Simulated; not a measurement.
# PrF5, HSE06: a self-consistent calculation at fixed positions

Program: an electronic-structure code (development build), plane waves with its own PAW datasets. The cell is a known structure type with other elements put in, at an estimated volume. It was generated, and needn't be a real material.

## Input

Lengths are in Å, energies in eV and positions fractional. Keys for the starting density, mixing and convergence are left out.

```yaml
crystal:
  lattice:
    - [0.0, 0.0, 4.598167]
    - [3.352445, -3.352445, 2.299084]
    - [3.352445, 3.352445, -2.299084]
  atoms:
    - { symbol: Pr, position: [0.0, 0.0, 0.0], spin: 2.0 }
    - { symbol: F, position: [0.113, 0.172, 0.398] }
    - { symbol: F, position: [0.285, 0.602, 0.172] }
    - { symbol: F, position: [0.887, 0.828, 0.602] }
    - { symbol: F, position: [0.715, 0.398, 0.828] }
    - { symbol: F, position: [0.5, 0.0, 0.0] }
kpoints:
  mp_grid: { grid: [5, 4, 4], shift: [0, 0, 0] }
magnetization:
  spin_polarized: true
scf:
  occupations: { method: gaussian, width: 0.0821 }
hamiltonian:
  pseudopotentials: { kind: paw }
  xc: hse06
basis:
  ecutwfc: 420
```

## Result

- Free energy: -10980.2624 eV per cell, -1830.0437 eV per atom (its zero depends on the PAW datasets)
- Energy extrapolated to zero smearing: -10980.2624 eV per cell
- Valence electrons: 48
- k-points at the start of the run: 42
- Spin: collinear
- Total spin moment of the cell: about 0.0 μB

Electrons near each atom are the smooth valence density's integral over a sphere (radii in Å: Pr 1.40, F 0.96). The spheres may overlap, only waves up to 11 Å⁻¹ are summed, and the values aren't ionic charges. The spin moments are the program's own, from other spheres that don't overlap.

| Atom | Electrons | Spin moment, μB |
|---|---|---|
| Pr 1 | 10.59 | 0.61 |
| F 2 | 6.65 | -0.17 |
| F 3 | 6.65 | -0.17 |
| F 4 | 6.65 | -0.17 |
| F 5 | 6.65 | -0.17 |
| F 6 | 6.72 | -0.01 |

Long-wave Fourier components of the smooth valence density, as its integral over the cell times exp(-iG·r), in electrons:

| h k l | d, Å | Re | Im |
|---|---|---|---|
| 0 0 1 | 4.741 | 10.7 | 0.00 |
| 0 1 0 | 4.741 | 10.7 | 0.00 |
| 1 0 0 | 3.792 | 7.51 | 0.00 |
| 1 0 -1 | 3.792 | 7.51 | 0.00 |
| 1 1 0 | 3.792 | 7.51 | 0.00 |
| 1 1 -1 | 3.792 | 7.51 | 0.00 |
| 0 1 1 | 3.352 | 3.31 | 0.00 |
| 0 1 -1 | 3.352 | 3.31 | 0.00 |
| 1 0 1 | 2.512 | -20.0 | 0.00 |
| 1 -1 0 | 2.512 | 4.03 | 0.00 |
| 1 1 1 | 2.512 | 4.03 | 0.00 |
| 1 2 0 | 2.512 | -20.0 | 0.00 |
| 1 2 -1 | 2.512 | 4.03 | 0.00 |
| 1 -1 -1 | 2.512 | -20.0 | 0.00 |

This state isn't known to be the ground state. A hybrid can settle in a wrong state on a partly filled d or f shell, so these values are doubtful.
